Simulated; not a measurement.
# Th2Mg4, a composed functional: a self-consistent calculation at fixed positions

Program: an electronic-structure code (development build), plane waves with its own PAW datasets. The cell is strained, with displaced atoms. It was generated, and needn't be a real material.

## Input

Lengths are in Å, energies in eV and positions fractional. Keys for the starting density, mixing and convergence are left out.

```yaml
crystal:
  lattice:
    - [-0.009132, 4.270934, 4.249591]
    - [4.380861, -0.067307, 4.307766]
    - [4.359224, 4.307471, -0.045669]
  atoms:
    - { symbol: Th, position: [0.027031, 0.025011, 0.014909] }
    - { symbol: Th, position: [0.160483, 0.266745, 0.267499] }
    - { symbol: Mg, position: [0.643247, 0.662132, 0.625623] }
    - { symbol: Mg, position: [0.137065, 0.652481, 0.609687] }
    - { symbol: Mg, position: [0.609448, 0.607687, 0.09519] }
    - { symbol: Mg, position: [0.653413, 0.115153, 0.657223] }
kpoints:
  mp_grid: { grid: [4, 4, 4], shift: [0.5, 0.0, 0.5] }
magnetization:
  spin_polarized: false
scf:
  occupations: { method: fermi_dirac }
  lower_state_search: "off"
hamiltonian:
  pseudopotentials: { kind: paw }
  xc: { exchange: { b88: 0.7, rpbe: 0.3 }, correlation: pbe }
basis:
  ecutwfc: 420
```

## Result

- Free energy: -34253.1853 eV per cell, -5708.8642 eV per atom (its zero depends on the PAW datasets)
- Energy extrapolated to zero smearing: -34253.0915 eV per cell
- Valence electrons: 64
- k-points at the start of the run: 32
- Spin: not polarised

Electrons near each atom are the smooth valence density's integral over a sphere (radii in Å: Th 1.40, Mg 1.40). The spheres may overlap, only waves up to 11 Å⁻¹ are summed, and the values aren't ionic charges.

| Atom | Electrons |
|---|---|
| Th 1 | 8.54 |
| Th 2 | 8.55 |
| Mg 3 | 8.96 |
| Mg 4 | 8.97 |
| Mg 5 | 9.01 |
| Mg 6 | 9.00 |

Long-wave Fourier components of the smooth valence density, as its integral over the cell times exp(-iG·r), in electrons:

| h k l | d, Å | Re | Im |
|---|---|---|---|
| 0 1 0 | 5.060 | -2.83 | 5.09 |
| 0 0 1 | 5.027 | -3.45 | 5.47 |
| 1 0 0 | 4.969 | 0.46 | 4.91 |
| 1 1 1 | 4.955 | -5.77 | -9.28 |
| 0 1 1 | 4.375 | -3.90 | -0.45 |
| 1 0 1 | 4.322 | -6.10 | -4.45 |
| 1 1 0 | 4.301 | 2.23 | -4.82 |
| 0 1 -1 | 3.086 | 7.68 | -5.09 |
| 1 -1 0 | 3.085 | 7.16 | 4.19 |
| 1 2 1 | 3.071 | 7.09 | 5.80 |
| 1 1 2 | 3.064 | 7.71 | -6.39 |
| 1 0 -1 | 3.063 | 6.93 | 3.34 |
| 2 1 1 | 3.012 | 4.51 | 5.60 |
| 0 2 1 | 2.644 | 18.0 | 5.18 |

This state isn't known to be the ground state.
